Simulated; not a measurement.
# Mn3CdN, HSE06: a self-consistent calculation at fixed positions

Program: an electronic-structure code (development build), plane waves with its own PAW datasets. The cell is a known structure type with other elements put in, then strained and with its atoms displaced. It was generated, and needn't be a real material.

## Input

Lengths are in Å, energies in eV and positions fractional. Keys for the starting density, mixing and convergence are left out.

```yaml
crystal:
  lattice:
    - [4.219827, -0.051759, 0.061208]
    - [-0.051759, 4.407077, 0.03667]
    - [0.061208, 0.03667, 4.090114]
  atoms:
    - { symbol: Mn, position: [0.965587, 0.510595, 0.493057], spin: 4.5 }
    - { symbol: Mn, position: [0.497887, 0.976312, 0.488514], spin: 4.5 }
    - { symbol: Mn, position: [0.480954, 0.503165, 0.991416], spin: 4.5 }
    - { symbol: Cd, position: [0.981006, 0.998898, 0.01185], spin: 0.0 }
    - { symbol: "N", position: [0.507058, 0.510287, 0.518354], spin: 0.0 }
kpoints:
  mp_grid: { grid: [3, 2, 3], shift: [0, 0, 0] }
magnetization:
  spin_polarized: true
scf:
  occupations: { method: fermi_dirac }
hamiltonian:
  pseudopotentials: { kind: paw }
  xc: hse06
basis:
  ecutwfc: 420
```

## Result

The hybrid ran on the mesh above. Its free energy and density were then corrected to a 4×4×5 mesh, by adding the change that a PBE run showed between the two meshes.

- Free energy: -20336.9293 eV per cell, -4067.3859 eV per atom (its zero depends on the PAW datasets)
- Valence electrons: 70
- k-points at the start of the run: 10
- Spin: collinear
- Total spin moment of the cell: about 3.9 μB

Electrons near each atom are the smooth valence density's integral over a sphere (radii in Å: Mn 1.40, Cd 1.40, N 1.02). The spheres may overlap, only waves up to 11 Å⁻¹ are summed, and the values aren't ionic charges. The spin moments are the program's own, from other spheres that don't overlap.

| Atom | Electrons | Spin moment, μB |
|---|---|---|
| Mn 1 | 14.34 | 3.56 |
| Mn 2 | 14.17 | 3.78 |
| Mn 3 | 14.37 | -3.58 |
| Cd 4 | 18.88 | -0.04 |
| N 5 | 4.99 | -0.02 |

Long-wave Fourier components of the smooth valence density, as its integral over the cell times exp(-iG·r), in electrons:

| h k l | d, Å | Re | Im |
|---|---|---|---|
| 0 1 0 | 4.406 | -0.24 | 3.30 |
| 1 0 0 | 4.218 | -0.44 | 3.13 |
| 0 0 1 | 4.088 | -0.15 | -1.46 |
| 1 -1 0 | 3.084 | 7.01 | 1.55 |
| 0 1 1 | 3.024 | 6.78 | -4.44 |
| 1 1 0 | 3.010 | 6.62 | -0.90 |
| 1 0 1 | 2.980 | 6.93 | -3.53 |
| 0 1 -1 | 2.970 | 6.45 | 0.11 |
| 1 0 -1 | 2.893 | 6.23 | -0.23 |
| 1 -1 1 | 2.473 | 35.2 | 4.79 |
| 1 1 1 | 2.464 | 35.3 | 6.47 |
| 1 -1 -1 | 2.451 | 34.9 | 2.78 |
| 1 1 -1 | 2.386 | 34.5 | 4.35 |
| 0 2 0 | 2.203 | 37.1 | 0.84 |

This state isn't known to be the ground state.
